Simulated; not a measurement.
# Cu2Tb2As4, PBE: a self-consistent calculation at fixed positions

Program: an electronic-structure code (development build), plane waves with its own PAW datasets. The cell is a known structure type with other elements put in, then strained and with its atoms displaced. It was generated, and needn't be a real material.

## Input

Lengths are in Å, energies in eV and positions fractional. Keys for the starting density, mixing and convergence are left out.

```yaml
crystal:
  lattice:
    - [3.963737, -0.010399, 0.003353]
    - [-0.010399, 3.971305, 0.002054]
    - [0.008502, 0.005209, 10.038918]
  atoms:
    - { symbol: Cu, position: [0.756235, 0.242391, 0.508262] }
    - { symbol: Cu, position: [0.261248, 0.731876, 0.495806] }
    - { symbol: Tb, position: [0.247377, 0.244315, 0.234073] }
    - { symbol: Tb, position: [0.761482, 0.736011, 0.767969] }
    - { symbol: As, position: [0.733227, 0.239563, 0.00901] }
    - { symbol: As, position: [0.234292, 0.728192, 0.010082] }
    - { symbol: As, position: [0.757734, 0.735004, 0.34041] }
    - { symbol: As, position: [0.258674, 0.237185, 0.665938] }
kpoints:
  mp_grid: { grid: [5, 5, 2], shift: [0.5, 0.5, 0.5] }
magnetization:
  spin_polarized: false
scf:
  occupations: { method: methfessel_paxton, width: 0.2951 }
  lower_state_search: "off"
hamiltonian:
  pseudopotentials: { kind: paw }
  xc: pbe
basis:
  ecutwfc: 420
```

## Result

- Free energy: -52557.7841 eV per cell, -6569.7230 eV per atom (its zero depends on the PAW datasets)
- Energy extrapolated to zero smearing: -52557.5942 eV per cell
- Valence electrons: 136
- k-points at the start of the run: 25
- Spin: not polarised

Electrons near each atom are the smooth valence density's integral over a sphere (radii in Å: Cu 1.40, Tb 1.40, As 1.40). The spheres may overlap, only waves up to 11 Å⁻¹ are summed, and the values aren't ionic charges.

| Atom | Electrons |
|---|---|
| Cu 1 | 18.50 |
| Cu 2 | 18.51 |
| Tb 3 | 16.88 |
| Tb 4 | 16.85 |
| As 5 | 13.95 |
| As 6 | 13.94 |
| As 7 | 14.21 |
| As 8 | 14.20 |

Long-wave Fourier components of the smooth valence density, as its integral over the cell times exp(-iG·r), in electrons:

| h k l | d, Å | Re | Im |
|---|---|---|---|
| 0 0 1 | 10.039 | -19.4 | -0.98 |
| 0 0 2 | 5.019 | 17.5 | -3.08 |
| 0 1 0 | 3.971 | -2.79 | -0.25 |
| 1 0 0 | 3.964 | 0.58 | -0.03 |
| 0 1 1 | 3.694 | -5.61 | -0.04 |
| 0 1 -1 | 3.692 | 6.15 | -0.44 |
| 1 0 1 | 3.689 | -7.89 | -0.46 |
| 1 0 -1 | 3.685 | 9.02 | -0.05 |
| 0 0 3 | 3.346 | 4.28 | -3.79 |
| 0 1 2 | 3.116 | -26.6 | -1.26 |
| 1 0 2 | 3.113 | -22.7 | 1.79 |
| 0 1 -2 | 3.113 | 24.4 | 2.70 |
| 1 0 -2 | 3.108 | 19.6 | -0.19 |
| 1 -1 0 | 2.813 | -6.23 | -0.84 |

This state isn't known to be the ground state.
